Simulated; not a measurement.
# Se4Nb2Na2, a composed functional: a self-consistent calculation at fixed positions

Program: an electronic-structure code (development build), plane waves with its own PAW datasets. The cell is strained, with displaced atoms. It was generated, and needn't be a real material.

## Input

Lengths are in Å, energies in eV and positions fractional. Keys for the starting density, mixing and convergence are left out.

```yaml
crystal:
  lattice:
    - [1.700221, 3.048292, -0.193135]
    - [-1.676794, 3.034766, -0.166277]
    - [-0.118732, -0.917305, 15.292299]
  atoms:
    - { symbol: Se, position: [0.235301, 0.37355, 0.142893] }
    - { symbol: Se, position: [0.666493, 0.641125, 0.627521] }
    - { symbol: Se, position: [0.355828, 0.375328, 0.359791] }
    - { symbol: Se, position: [0.706846, 0.618763, 0.844775] }
    - { symbol: Nb, position: [0.990723, 0.009708, 0.257433] }
    - { symbol: Nb, position: [0.996198, 0.000789, 0.742027] }
    - { symbol: Na, position: [0.019413, 0.931342, 0.998331] }
    - { symbol: Na, position: [0.947869, 0.986829, 0.495357] }
kpoints:
  mp_grid: { grid: [6, 6, 2], shift: [0.5, 0.0, 0.0] }
magnetization:
  spin_polarized: false
scf:
  occupations: { method: fermi_dirac, width: 0.0643 }
  lower_state_search: "off"
hamiltonian:
  pseudopotentials: { kind: paw }
  xc: { exchange: b88, correlation: vwn5 }
total_charge: 1
basis:
  ecutwfc: 420
```

## Result

- Free energy: -34319.4397 eV per cell, -4289.9300 eV per atom (its zero depends on the PAW datasets)
- Energy extrapolated to zero smearing: -34319.4106 eV per cell
- Valence electrons: 107
- k-points at the start of the run: 36
- Spin: not polarised

Electrons near each atom are the smooth valence density's integral over a sphere (radii in Å: Se 1.40, Nb 1.40, Na 1.40). The spheres may overlap, only waves up to 11 Å⁻¹ are summed, and the values aren't ionic charges.

| Atom | Electrons |
|---|---|
| Se 1 | 15.19 |
| Se 2 | 15.20 |
| Se 3 | 15.36 |
| Se 4 | 15.34 |
| Nb 5 | 11.42 |
| Nb 6 | 11.44 |
| Na 7 | 8.25 |
| Na 8 | 8.37 |

Long-wave Fourier components of the smooth valence density, as its integral over the cell times exp(-iG·r), in electrons:

| h k l | d, Å | Re | Im |
|---|---|---|---|
| 0 0 1 | 15.210 | -3.55 | -0.28 |
| 0 0 2 | 7.605 | -18.5 | -0.40 |
| 0 0 3 | 5.070 | -0.71 | -0.77 |
| 0 0 4 | 3.803 | -13.5 | -5.80 |
| 0 0 5 | 3.042 | 6.61 | 1.35 |
| 1 1 -1 | 3.037 | -34.5 | -2.20 |
| 1 1 0 | 3.025 | 7.50 | 2.63 |
| 1 0 0 | 2.957 | 12.2 | 2.38 |
| 1 0 -1 | 2.942 | 36.8 | -2.90 |
| 0 1 0 | 2.941 | -4.14 | 3.26 |
| 1 1 -2 | 2.933 | 8.44 | -1.71 |
| 0 1 -1 | 2.911 | 23.5 | 0.35 |
| 1 1 1 | 2.902 | 23.6 | -1.02 |
| 1 0 1 | 2.865 | -22.9 | -6.83 |

This state isn't known to be the ground state.
